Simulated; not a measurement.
# Se, PBE: a self-consistent calculation at fixed positions

Program: an electronic-structure code (development build), plane waves with its own PAW datasets. The system is an isolated atom, molecule or cluster in a periodic box.

## Input

Lengths are in Å, energies in eV and positions fractional. Keys for the starting density, mixing and convergence are left out.

```yaml
crystal:
  lattice:
    - [9.684688, 0.0, 0.0]
    - [0.0, 8.88907, 0.0]
    - [0.0, 0.0, 6.478432]
  atoms:
    - { symbol: Se, position: [0.314625, 0.956015, 0.621495] }
kpoints:
  mp_grid: { grid: [1, 1, 1], shift: [0.0, 0.0, 0.0] }
magnetization:
  spin_polarized: false
scf:
  occupations: { method: fermi_dirac }
  lower_state_search: "off"
hamiltonian:
  pseudopotentials: { kind: paw }
  xc: pbe
basis:
  ecutwfc: 420
```

## Result

- Free energy: -5465.9389 eV per cell, -5465.9389 eV per atom (its zero depends on the PAW datasets)
- Energy extrapolated to zero smearing: -5465.7480 eV per cell
- Valence electrons: 16
- k-points at the start of the run: 1
- Spin: not polarised

Electrons near each atom are the smooth valence density's integral over a sphere (radii in Å: Se 1.40). The spheres may overlap, only waves up to 11 Å⁻¹ are summed, and the values aren't ionic charges.

| Atom | Electrons |
|---|---|
| Se 1 | 14.46 |

Long-wave Fourier components of the smooth valence density, as its integral over the cell times exp(-iG·r), in electrons:

| h k l | d, Å | Re | Im |
|---|---|---|---|
| 1 0 0 | 9.685 | -6.03 | -14.0 |
| 0 1 0 | 8.889 | 14.6 | 4.13 |
| 1 1 0 | 6.549 | -1.87 | -14.4 |
| 1 -1 0 | 6.549 | -9.13 | -11.2 |
| 0 0 1 | 6.478 | -10.5 | 10.0 |
| 1 0 1 | 5.385 | 12.8 | 5.42 |
| 1 0 -1 | 5.385 | -4.85 | 13.0 |
| 0 1 1 | 5.236 | -12.2 | 6.44 |
| 0 1 -1 | 5.236 | -6.97 | -11.9 |
| 2 0 0 | 4.842 | -9.24 | 9.75 |
| 1 1 1 | 4.606 | 10.3 | 8.30 |
| 1 1 -1 | 4.606 | -7.84 | 10.7 |
| 1 -1 1 | 4.606 | 13.1 | 1.65 |
| 1 -1 -1 | 4.606 | -1.07 | 13.2 |

This state isn't known to be the ground state.
